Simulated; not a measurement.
# Mn2Si2Np, PBE: a self-consistent calculation at fixed positions

Program: an electronic-structure code (development build), plane waves with its own PAW datasets. The cell matches entry 1538024 of the Crystallography Open Database, at 1.000 times its volume per atom.

## Input

Lengths are in Å, energies in eV and positions fractional. Keys for the starting density, mixing and convergence are left out.

```yaml
crystal:
  lattice:
    - [0.0, 3.894698, 0.0]
    - [3.894698, 0.0, 0.0]
    - [1.947349, 1.947349, -4.76863]
  atoms:
    - { symbol: Mn, position: [0.75, 0.25, 0.5] }
    - { symbol: Mn, position: [0.25, 0.75, 0.5] }
    - { symbol: Si, position: [0.375, 0.375, 0.25] }
    - { symbol: Si, position: [0.625, 0.625, 0.75] }
    - { symbol: Np, position: [0.0, 0.0, 0.0] }
kpoints:
  mp_grid: { grid: [5, 5, 4], shift: [0.0, 0.0, 0.0] }
magnetization:
  spin_polarized: false
scf:
  occupations: { method: fermi_dirac, width: 0.1266 }
  lower_state_search: "off"
hamiltonian:
  pseudopotentials: { kind: paw }
  xc: pbe
basis:
  ecutwfc: 420
```

## Result

- Free energy: -23635.1827 eV per cell, -4727.0365 eV per atom (its zero depends on the PAW datasets)
- Energy extrapolated to zero smearing: -23634.8984 eV per cell
- Valence electrons: 53
- k-points at the start of the run: 33
- Spin: not polarised

Electrons near each atom are the smooth valence density's integral over a sphere (radii in Å: Mn 1.40, Si 1.40, Np 1.40). The spheres may overlap, only waves up to 11 Å⁻¹ are summed, and the values aren't ionic charges.

| Atom | Electrons |
|---|---|
| Mn 1 | 15.18 |
| Mn 2 | 15.18 |
| Si 3 | 4.13 |
| Si 4 | 4.13 |
| Np 5 | 12.08 |

Long-wave Fourier components of the smooth valence density, as the integral over the cell of the density times exp(-iG·r), in electrons:

| h k l | d, Å | Re | Im |
|---|---|---|---|
| 0 0 1 | 4.769 | -15.3 | 0.00 |
| 0 1 0 | 3.606 | 5.78 | 0.00 |
| 0 1 1 | 3.606 | 5.78 | 0.00 |
| 1 0 0 | 3.606 | 5.78 | 0.00 |
| 1 0 1 | 3.606 | 5.78 | 0.00 |
| 1 1 1 | 2.754 | -12.5 | 0.00 |
| 1 -1 0 | 2.754 | -12.5 | 0.00 |
| 0 1 2 | 2.463 | 5.33 | 0.00 |
| 0 1 -1 | 2.463 | 5.33 | 0.00 |
| 1 0 2 | 2.463 | 5.33 | 0.00 |
| 1 0 -1 | 2.463 | 5.33 | 0.00 |
| 1 1 0 | 2.385 | 21.8 | 0.00 |
| 1 1 2 | 2.385 | 21.8 | 0.00 |
| 1 -1 1 | 2.385 | 21.8 | 0.00 |

This state isn't known to be the ground state. Spin polarisation was switched off, and a magnetic state may lie much lower.
